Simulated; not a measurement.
# Ge2Lu2Au2, a composed functional: a self-consistent calculation at fixed positions

Program: an electronic-structure code (development build), plane waves with its own PAW datasets. The cell is strained, with displaced atoms. It was generated, and needn't be a real material.

## Input

Lengths are in Å, energies in eV and positions fractional. Keys for the starting density, mixing and convergence are left out.

```yaml
crystal:
  lattice:
    - [4.25265, 0.023442, 0.04389]
    - [-2.106024, 3.768924, 0.015123]
    - [0.071326, 0.069557, 6.944558]
  atoms:
    - { symbol: Ge, position: [0.259996, 0.672071, 0.284882] }
    - { symbol: Ge, position: [0.637803, 0.304812, 0.759336] }
    - { symbol: Lu, position: [0.047699, 0.95275, 0.962346] }
    - { symbol: Lu, position: [0.917458, 0.942889, 0.536475] }
    - { symbol: Au, position: [0.329192, 0.700653, 0.692403] }
    - { symbol: Au, position: [0.613297, 0.309528, 0.210406] }
kpoints:
  mp_grid: { grid: [5, 5, 3], shift: [0.0, 0.5, 0.5] }
magnetization:
  spin_polarized: false
scf:
  occupations: { method: gaussian, width: 0.1151 }
  lower_state_search: "off"
hamiltonian:
  pseudopotentials: { kind: paw }
  xc: { exchange: rpbe, correlation: pbe }
basis:
  ecutwfc: 420
```

## Result

- Free energy: -64418.7231 eV per cell, -10736.4538 eV per atom (its zero depends on the PAW datasets)
- Energy extrapolated to zero smearing: -64418.7177 eV per cell
- Valence electrons: 116
- k-points at the start of the run: 38
- Spin: not polarised

Electrons near each atom are the smooth valence density's integral over a sphere (radii in Å: Ge 1.40, Lu 1.40, Au 1.40). The spheres may overlap, only waves up to 11 Å⁻¹ are summed, and the values aren't ionic charges.

| Atom | Electrons |
|---|---|
| Ge 1 | 13.22 |
| Ge 2 | 13.50 |
| Lu 3 | 23.09 |
| Lu 4 | 23.26 |
| Au 5 | 18.42 |
| Au 6 | 18.09 |

Long-wave Fourier components of the smooth valence density, as the integral over the cell of the density times exp(-iG·r), in electrons:

| h k l | d, Å | Re | Im |
|---|---|---|---|
| 0 0 1 | 6.942 | -3.93 | 10.2 |
| 0 1 0 | 3.780 | 18.5 | 12.1 |
| 1 0 0 | 3.723 | 10.3 | -1.77 |
| 1 -1 0 | 3.689 | 6.17 | -14.5 |
| 0 0 2 | 3.471 | -8.01 | -9.03 |
| 0 1 1 | 3.348 | -5.76 | -0.75 |
| 1 0 1 | 3.319 | 0.88 | -0.01 |
| 0 1 -1 | 3.293 | 8.32 | -20.8 |
| 1 -1 1 | 3.269 | -3.44 | -13.6 |
| 1 -1 -1 | 3.247 | 4.96 | -27.3 |
| 1 0 -1 | 3.244 | 1.16 | -10.6 |
| 0 1 2 | 2.582 | 38.4 | 13.2 |
| 1 0 2 | 2.574 | 47.4 | 11.5 |
| 1 -1 2 | 2.538 | 48.2 | 2.15 |

This state isn't known to be the ground state.
